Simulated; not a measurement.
# ThPd2Ge2, HSE06: a self-consistent calculation at fixed positions

Program: an electronic-structure code (development build), plane waves with its own PAW datasets. The cell is strained, with displaced atoms. It was generated, and needn't be a real material.

## Input

Lengths are in Å, energies in eV and positions fractional. Keys for the starting density, mixing and convergence are left out.

```yaml
crystal:
  lattice:
    - [-0.009298, 4.399812, -0.001895]
    - [4.407506, -0.009298, -0.001003]
    - [2.200284, 2.197486, -5.181277]
  atoms:
    - { symbol: Th, position: [0.014466, 0.01808, 0.98546] }
    - { symbol: Pd, position: [0.77165, 0.321048, 0.477852] }
    - { symbol: Pd, position: [0.233143, 0.746224, 0.512102] }
    - { symbol: Ge, position: [0.406763, 0.334552, 0.201054] }
    - { symbol: Ge, position: [0.617939, 0.596942, 0.776992] }
kpoints:
  mp_grid: { grid: [3, 3, 2], shift: [0, 0, 0] }
magnetization:
  spin_polarized: false
scf:
  occupations: { method: fermi_dirac }
hamiltonian:
  pseudopotentials: { kind: paw }
  xc: hse06
basis:
  ecutwfc: 420
```

## Result

The hybrid ran on the mesh above. Its free energy and density were then corrected to a 5×5×4 mesh, by adding the change that a PBE run showed between the two meshes.

- Free energy: -35782.0264 eV per cell, -7156.4053 eV per atom (its zero depends on the PAW datasets)
- Valence electrons: 76
- k-points at the start of the run: 10
- Spin: not polarised

Electrons near each atom are the smooth valence density's integral over a sphere (radii in Å: Th 1.40, Pd 1.40, Ge 1.40). The spheres may overlap, only waves up to 11 Å⁻¹ are summed, and the values aren't ionic charges.

| Atom | Electrons |
|---|---|
| Th 1 | 8.37 |
| Pd 2 | 17.38 |
| Pd 3 | 17.40 |
| Ge 4 | 13.24 |
| Ge 5 | 13.31 |

Long-wave Fourier components of the smooth valence density, as its integral over the cell times exp(-iG·r), in electrons:

| h k l | d, Å | Re | Im |
|---|---|---|---|
| 0 0 1 | 5.180 | -17.3 | 0.14 |
| 0 1 1 | 4.056 | -9.18 | -6.30 |
| 0 1 0 | 4.055 | -15.3 | -2.59 |
| 1 0 1 | 4.051 | -11.9 | 0.15 |
| 1 0 0 | 4.048 | -8.14 | 0.76 |
| 1 -1 0 | 3.120 | -0.85 | -10.3 |
| 1 1 1 | 3.107 | 0.11 | 8.09 |
| 0 1 2 | 2.719 | 7.01 | 1.89 |
| 0 1 -1 | 2.718 | 19.8 | -0.90 |
| 1 0 2 | 2.718 | 8.42 | 0.63 |
| 1 0 -1 | 2.715 | 5.39 | -1.40 |
| 1 -1 1 | 2.673 | 24.2 | 4.68 |
| 1 -1 -1 | 2.672 | 30.2 | 0.81 |
| 1 1 2 | 2.666 | 30.0 | -1.59 |

This state isn't known to be the ground state.
